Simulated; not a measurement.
# ThAs, PBEsol: a self-consistent calculation at fixed positions

Program: an electronic-structure code (development build), plane waves with its own PAW datasets. The cell is a known structure type with other elements put in, then strained and with its atoms displaced. It was generated, and needn't be a real material.

## Input

Lengths are in Å, energies in eV and positions fractional. Keys for the starting density, mixing and convergence are left out.

```yaml
crystal:
  lattice:
    - [-0.086008, 3.122401, 3.051368]
    - [2.828556, 0.053901, 2.91146]
    - [2.902204, 3.056141, -0.019748]
  atoms:
    - { symbol: Th, position: [0.019537, 0.98387, 0.973864] }
    - { symbol: As, position: [0.504051, 0.563486, 0.382747] }
kpoints:
  mp_grid: { grid: [5, 5, 5], shift: [0.5, 0.5, 0.5] }
magnetization:
  spin_polarized: false
scf:
  occupations: { method: cold, width: 0.0398 }
  lower_state_search: "off"
hamiltonian:
  pseudopotentials: { kind: paw }
  xc: pbesol
basis:
  ecutwfc: 420
```

## Result

- Free energy: -17871.4108 eV per cell, -8935.7054 eV per atom (its zero depends on the PAW datasets)
- Energy extrapolated to zero smearing: -17871.4108 eV per cell
- Valence electrons: 27
- k-points at the start of the run: 63
- Spin: not polarised

Electrons near each atom are the smooth valence density's integral over a sphere (radii in Å: Th 1.40, As 1.40). The spheres may overlap, only waves up to 11 Å⁻¹ are summed, and the values aren't ionic charges.

| Atom | Electrons |
|---|---|
| Th 1 | 8.58 |
| As 2 | 14.39 |

Long-wave Fourier components of the smooth valence density, as its integral over the cell times exp(-iG·r), in electrons:

| h k l | d, Å | Re | Im |
|---|---|---|---|
| 1 0 0 | 3.559 | -6.12 | -0.34 |
| 0 0 1 | 3.460 | -3.30 | -6.64 |
| 1 1 1 | 3.421 | -5.65 | -2.70 |
| 0 1 0 | 3.343 | -5.34 | 4.70 |
| 1 0 1 | 3.061 | 11.7 | 6.86 |
| 1 1 0 | 2.986 | 12.9 | -4.23 |
| 0 1 1 | 2.905 | 12.7 | 4.19 |
| 2 1 1 | 2.181 | 8.97 | 2.23 |
| 1 0 -1 | 2.141 | 6.90 | -5.68 |
| 1 -1 0 | 2.110 | 8.30 | 2.44 |
| 1 1 2 | 2.104 | 5.00 | 6.91 |
| 0 1 -1 | 2.096 | 4.46 | -6.89 |
| 1 2 1 | 2.028 | 8.30 | -0.35 |
| 2 0 1 | 1.864 | -4.35 | -4.18 |

This state isn't known to be the ground state.
